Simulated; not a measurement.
# SnRb2I6, r2SCAN: a self-consistent calculation at fixed positions

Program: an electronic-structure code (development build), plane waves with its own PAW datasets. The cell is strained, with displaced atoms. It was generated, and needn't be a real material.

## Input

Lengths are in Å, energies in eV and positions fractional. Keys for the starting density, mixing and convergence are left out.

```yaml
crystal:
  lattice:
    - [0.037189, 5.557881, 5.60949]
    - [5.650969, -0.01089, 5.65757]
    - [5.625226, 5.580217, 0.014853]
  atoms:
    - { symbol: Sn, position: [0.992675, 0.005691, 0.00505] }
    - { symbol: Rb, position: [0.237402, 0.250867, 0.250772] }
    - { symbol: Rb, position: [0.760319, 0.729085, 0.756442] }
    - { symbol: I, position: [0.759863, 0.237001, 0.244749] }
    - { symbol: I, position: [0.248796, 0.746732, 0.243644] }
    - { symbol: I, position: [0.256822, 0.754781, 0.758965] }
    - { symbol: I, position: [0.746571, 0.234412, 0.750567] }
    - { symbol: I, position: [0.2454, 0.241233, 0.760477] }
    - { symbol: I, position: [0.740245, 0.73791, 0.270444] }
kpoints:
  mp_grid: { grid: [3, 3, 3], shift: [0.0, 0.5, 0.5] }
magnetization:
  spin_polarized: false
scf:
  occupations: { method: fermi_dirac }
  lower_state_search: "off"
hamiltonian:
  pseudopotentials: { kind: paw }
  xc: r2scan
basis:
  ecutwfc: 500
```

## Result

- Free energy: -57771.3104 eV per cell, -6419.0345 eV per atom (its zero depends on the PAW datasets)
- Energy extrapolated to zero smearing: -57771.3079 eV per cell
- Valence electrons: 134
- k-points at the start of the run: 14
- Spin: not polarised

Electrons near each atom are the smooth valence density's integral over a sphere (radii in Å: Sn 1.40, Rb 1.40, I 1.40). The spheres may overlap, only waves up to 11 Å⁻¹ are summed, and the values aren't ionic charges.

| Atom | Electrons |
|---|---|
| Sn 1 | 12.24 |
| Rb 2 | 7.45 |
| Rb 3 | 7.44 |
| I 4 | 15.18 |
| I 5 | 15.16 |
| I 6 | 15.15 |
| I 7 | 15.15 |
| I 8 | 15.17 |
| I 9 | 15.13 |

Long-wave Fourier components of the smooth valence density, as the integral over the cell of the density times exp(-iG·r), in electrons:

| h k l | d, Å | Re | Im |
|---|---|---|---|
| 0 1 0 | 6.506 | 13.6 | -0.31 |
| 1 1 1 | 6.489 | 13.9 | -0.39 |
| 0 0 1 | 6.467 | 13.3 | -0.30 |
| 1 0 0 | 6.433 | 12.7 | 0.48 |
| 1 1 0 | 5.626 | 26.6 | -2.68 |
| 0 1 1 | 5.619 | 26.7 | -0.42 |
| 1 0 1 | 5.574 | 26.5 | -3.90 |
| 1 2 1 | 3.998 | -4.18 | 2.72 |
| 0 1 -1 | 3.972 | -3.82 | -3.22 |
| 1 1 2 | 3.962 | -3.81 | -3.81 |
| 1 0 -1 | 3.954 | -3.86 | -1.49 |
| 1 -1 0 | 3.953 | -4.09 | 2.74 |
| 2 1 1 | 3.948 | -4.20 | -5.45 |
| 1 2 0 | 3.405 | 14.5 | 0.24 |

This state isn't known to be the ground state.
